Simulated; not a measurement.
# Se4MoSr, PBE0: a self-consistent calculation at fixed positions

Program: an electronic-structure code (development build), plane waves with its own PAW datasets. The cell is a known structure type with other elements put in, at an estimated volume. It was generated, and needn't be a real material.

## Input

Lengths are in Å, energies in eV and positions fractional. Keys for the starting density, mixing and convergence are left out.

```yaml
crystal:
  lattice:
    - [6.41519345, 0.0, 0.0]
    - [0.0, 3.85858105, 0.0]
    - [0.0, 0.0, 6.52036057]
  atoms:
    - { symbol: Se, position: [0.25, 0.0, 0.33] }
    - { symbol: Se, position: [0.75, 0.0, 0.67] }
    - { symbol: Mo, position: [0.0, 0.0, 0.0], spin: 2.0 }
    - { symbol: Se, position: [0.25, 0.5, 0.83] }
    - { symbol: Se, position: [0.75, 0.5, 0.17] }
    - { symbol: Sr, position: [0.0, 0.5, 0.5] }
kpoints:
  mp_grid: { grid: [3, 5, 3], shift: [0, 0, 0] }
magnetization:
  spin_polarized: true
scf:
  occupations: { method: fermi_dirac, width: 0.1379 }
hamiltonian:
  pseudopotentials: { kind: paw }
  xc: pbe0
basis:
  ecutwfc: 420
```

## Result

- Free energy: -30386.9518 eV per cell, -5064.4920 eV per atom (its zero depends on the PAW datasets)
- Energy extrapolated to zero smearing: -30386.9153 eV per cell
- Valence electrons: 88
- k-points at the start of the run: 15
- Spin: collinear
- Total spin moment of the cell: about 0.0 μB

Electrons near each atom are the smooth valence density's integral over a sphere (radii in Å: Se 1.40, Mo 1.40, Sr 1.40). The spheres may overlap, only waves up to 11 Å⁻¹ are summed, and the values aren't ionic charges. The spin moments are the program's own, from other spheres that don't overlap.

| Atom | Electrons | Spin moment, μB |
|---|---|---|
| Se 1 | 14.98 | -0.40 |
| Se 2 | 14.98 | -0.40 |
| Mo 3 | 12.14 | 1.62 |
| Se 4 | 14.94 | -0.32 |
| Se 5 | 14.94 | -0.32 |
| Sr 6 | 8.42 | -0.04 |

Long-wave Fourier components of the smooth valence density, as its integral over the cell times exp(-iG·r), in electrons:

| h k l | d, Å | Re | Im |
|---|---|---|---|
| 0 0 1 | 6.520 | 3.83 | 0.00 |
| 1 0 0 | 6.415 | 20.0 | 0.00 |
| 1 0 1 | 4.573 | 3.47 | 0.00 |
| 1 0 -1 | 4.573 | 3.63 | 0.00 |
| 0 1 0 | 3.859 | 3.31 | 0.00 |
| 0 1 1 | 3.321 | -8.73 | 0.00 |
| 0 1 -1 | 3.321 | -8.73 | 0.00 |
| 1 1 0 | 3.307 | 3.09 | 0.00 |
| 1 -1 0 | 3.307 | 3.09 | 0.00 |
| 0 0 2 | 3.260 | -11.2 | 0.00 |
| 2 0 0 | 3.208 | -32.2 | 0.00 |
| 1 1 1 | 2.949 | -25.7 | 0.00 |
| 1 1 -1 | 2.949 | 49.5 | 0.00 |
| 1 -1 1 | 2.949 | -25.7 | 0.00 |

This state isn't known to be the ground state.
